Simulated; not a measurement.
# Mn2Ca2Ge2, a composed functional: a self-consistent calculation at fixed positions

Program: an electronic-structure code (development build), plane waves with its own PAW datasets. The cell is a known structure type with other elements put in, at an estimated volume. It was generated, and needn't be a real material.

## Input

Lengths are in Å, energies in eV and positions fractional. Keys for the starting density, mixing and convergence are left out.

```yaml
crystal:
  lattice:
    - [4.321858, 0.0, 0.0]
    - [0.0, 4.321858, 0.0]
    - [0.0, 0.0, 7.386448]
  atoms:
    - { symbol: Mn, position: [0.0, 0.0, 0.0] }
    - { symbol: Mn, position: [0.5, 0.5, 0.0] }
    - { symbol: Ca, position: [0.5, 0.0, 0.6665] }
    - { symbol: Ca, position: [0.0, 0.5, 0.3335] }
    - { symbol: Ge, position: [0.5, 0.0, 0.2056] }
    - { symbol: Ge, position: [0.0, 0.5, 0.7944] }
kpoints:
  mp_grid: { grid: [4, 4, 3], shift: [0.5, 0.5, 0.0] }
magnetization:
  spin_polarized: false
scf:
  occupations: { method: fermi_dirac }
  lower_state_search: "off"
hamiltonian:
  pseudopotentials: { kind: paw }
  xc: { exchange: { b88: 0.38, rpbe: 0.62 }, correlation: lyp }
basis:
  ecutwfc: 420
```

## Result

- Free energy: -20059.8471 eV per cell, -3343.3078 eV per atom (its zero depends on the PAW datasets)
- Energy extrapolated to zero smearing: -20059.6727 eV per cell
- Valence electrons: 78
- k-points at the start of the run: 6
- Spin: not polarised

Electrons near each atom are the smooth valence density's integral over a sphere (radii in Å: Mn 1.40, Ca 1.40, Ge 1.40). The spheres may overlap, only waves up to 11 Å⁻¹ are summed, and the values aren't ionic charges.

| Atom | Electrons |
|---|---|
| Mn 1 | 14.28 |
| Mn 2 | 14.28 |
| Ca 3 | 8.43 |
| Ca 4 | 8.43 |
| Ge 5 | 12.98 |
| Ge 6 | 12.98 |

Long-wave Fourier components of the smooth valence density, as its integral over the cell times exp(-iG·r), in electrons:

| h k l | d, Å | Re | Im |
|---|---|---|---|
| 0 0 1 | 7.386 | 26.5 | 0.00 |
| 0 1 1 | 3.730 | 0.00 | -9.56 |
| 0 1 -1 | 3.730 | 0.00 | 9.56 |
| 1 0 1 | 3.730 | 0.00 | 9.56 |
| 1 0 -1 | 3.730 | 0.00 | -9.56 |
| 0 0 2 | 3.693 | -1.80 | 0.00 |
| 1 1 0 | 3.056 | -10.0 | 0.00 |
| 1 -1 0 | 3.056 | -10.0 | 0.00 |
| 1 1 1 | 2.824 | 20.3 | 0.00 |
| 1 1 -1 | 2.824 | 20.3 | 0.00 |
| 1 -1 1 | 2.824 | 20.3 | 0.00 |
| 1 -1 -1 | 2.824 | 20.3 | 0.00 |
| 0 1 2 | 2.808 | 0.00 | -18.9 |
| 0 1 -2 | 2.808 | 0.00 | 18.9 |

This state isn't known to be the ground state.
